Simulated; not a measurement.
# H5Cs2SiBe2, PBE: a self-consistent calculation at fixed positions

Program: an electronic-structure code (development build), plane waves with its own PAW datasets. The cell is a crystal's, with a point defect. It was generated, and needn't be a real material.

## Input

Lengths are in Å, energies in eV and positions fractional. Keys for the starting density, mixing and convergence are left out.

```yaml
crystal:
  lattice:
    - [5.014745, -0.045691, 0.009222]
    - [-0.053212, 5.788038, -0.031887]
    - [-2.367845, -0.01839, 7.329942]
  atoms:
    - { symbol: H, position: [0.924641, 0.256375, 0.638037] }
    - { symbol: H, position: [0.118857, 0.759682, 0.372184] }
    - { symbol: Cs, position: [0.1579, 0.748486, 0.748966] }
    - { symbol: Cs, position: [0.790439, 0.228053, 0.226145] }
    - { symbol: Si, position: [0.672584, 0.465963, 0.828037] }
    - { symbol: H, position: [0.328959, 0.935772, 0.170527] }
    - { symbol: H, position: [0.303278, 0.529267, 0.1826] }
    - { symbol: H, position: [0.699274, 0.054923, 0.825872] }
    - { symbol: Be, position: [0.741844, 0.23901, 0.753281] }
    - { symbol: Be, position: [0.22588, 0.75007, 0.228085] }
kpoints:
  mp_grid: { grid: [4, 3, 3], shift: [0.0, 0.0, 0.0] }
magnetization:
  spin_polarized: true
scf:
  occupations: { method: fermi_dirac }
hamiltonian:
  pseudopotentials: { kind: paw }
  xc: pbe
total_charge: -1
basis:
  ecutwfc: 420
```

## Result

- Free energy: -12232.4635 eV per cell, -1223.2463 eV per atom (its zero depends on the PAW datasets)
- Energy extrapolated to zero smearing: -12232.4209 eV per cell
- Valence electrons: 32
- k-points at the start of the run: 19
- Spin: collinear, with every site's spin moment under 0.01 μB

Electrons near each atom are the smooth valence density's integral over a sphere (radii in Å: H 0.66, Cs 1.40, Si 1.40, Be 1.31). The spheres may overlap, only waves up to 11 Å⁻¹ are summed, and the values aren't ionic charges.

| Atom | Electrons |
|---|---|
| H 1 | 0.65 |
| H 2 | 0.72 |
| Cs 3 | 6.76 |
| Cs 4 | 6.73 |
| Si 5 | 3.59 |
| H 6 | 0.74 |
| H 7 | 0.70 |
| H 8 | 0.72 |
| Be 9 | 3.18 |
| Be 10 | 2.40 |

Long-wave Fourier components of the smooth valence density, as its integral over the cell times exp(-iG·r), in electrons:

| h k l | d, Å | Re | Im |
|---|---|---|---|
| 0 0 1 | 7.334 | 2.94 | 2.34 |
| 0 1 0 | 5.787 | -1.20 | -0.43 |
| 1 0 0 | 4.774 | 3.87 | 2.00 |
| 1 0 -1 | 4.714 | -4.04 | 0.71 |
| 0 1 -1 | 4.567 | 4.89 | 1.17 |
| 0 1 1 | 4.519 | -6.09 | -2.77 |
| 1 -1 0 | 3.721 | -11.0 | -1.39 |
| 1 -1 -1 | 3.679 | -4.26 | -0.73 |
| 0 0 2 | 3.667 | -12.8 | -0.67 |
| 1 1 0 | 3.646 | 12.0 | 1.22 |
| 1 1 -1 | 3.631 | 1.98 | -0.58 |
| 1 0 1 | 3.537 | -0.29 | 1.96 |
| 1 0 -2 | 3.465 | -0.86 | -0.21 |
| 0 1 -2 | 3.113 | 1.31 | 0.62 |

This state isn't known to be the ground state.
